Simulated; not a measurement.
# NaScCl2, HSE06: a self-consistent calculation at fixed positions

Program: an electronic-structure code (development build), plane waves with its own PAW datasets. The cell is a known structure type with other elements put in, then strained and with its atoms displaced. It was generated, and needn't be a real material.

## Input

Lengths are in Å, energies in eV and positions fractional. Keys for the starting density, mixing and convergence are left out.

```yaml
crystal:
  lattice:
    - [3.831399, 0.001014, -0.058889]
    - [-1.914821, 3.250121, 0.012279]
    - [-0.101462, -2.201035, 6.484059]
  atoms:
    - { symbol: Na, position: [0.472619, 0.030042, 0.479397] }
    - { symbol: Sc, position: [0.97017, 0.914581, 0.934544] }
    - { symbol: Cl, position: [0.277932, 0.541629, 0.795675] }
    - { symbol: Cl, position: [0.867049, 0.592984, 0.238945] }
kpoints:
  mp_grid: { grid: [3, 4, 2], shift: [0, 0, 0] }
magnetization:
  spin_polarized: false
scf:
  occupations: { method: fermi_dirac }
hamiltonian:
  pseudopotentials: { kind: paw }
  xc: hse06
basis:
  ecutwfc: 420
```

## Result

The hybrid ran on the mesh above. Its free energy and density were then corrected to a 6×6×3 mesh, by adding the change that a PBE run showed between the two meshes.

- Free energy: -5786.5673 eV per cell, -1446.6418 eV per atom (its zero depends on the PAW datasets)
- Valence electrons: 34
- k-points at the start of the run: 14
- Spin: not polarised

Electrons near each atom are the smooth valence density's integral over a sphere (radii in Å: Na 1.40, Sc 1.40, Cl 1.28). The spheres may overlap, only waves up to 11 Å⁻¹ are summed, and the values aren't ionic charges.

| Atom | Electrons |
|---|---|
| Na 1 | 8.41 |
| Sc 2 | 9.86 |
| Cl 3 | 6.49 |
| Cl 4 | 6.31 |

Long-wave Fourier components of the smooth valence density, as its integral over the cell times exp(-iG·r), in electrons:

| h k l | d, Å | Re | Im |
|---|---|---|---|
| 0 0 1 | 6.470 | 2.70 | 2.55 |
| 1 -1 0 | 3.264 | -0.98 | -4.89 |
| 1 0 0 | 3.237 | 1.89 | -0.73 |
| 0 0 2 | 3.235 | 4.05 | 8.43 |
| 0 1 -1 | 3.211 | -2.33 | 3.66 |
| 1 0 -1 | 3.155 | 6.88 | 1.15 |
| 1 -1 1 | 3.104 | 5.15 | 4.67 |
| 0 1 0 | 3.072 | 5.60 | 5.11 |
| 1 -1 -1 | 2.756 | 16.3 | -2.19 |
| 0 1 -2 | 2.714 | 16.4 | -5.52 |
| 1 0 1 | 2.689 | 15.7 | 2.03 |
| 1 0 -2 | 2.555 | -4.86 | -1.92 |
| 1 -1 2 | 2.488 | -1.36 | -0.87 |
| 0 1 1 | 2.479 | -3.07 | 4.71 |

This state isn't known to be the ground state.
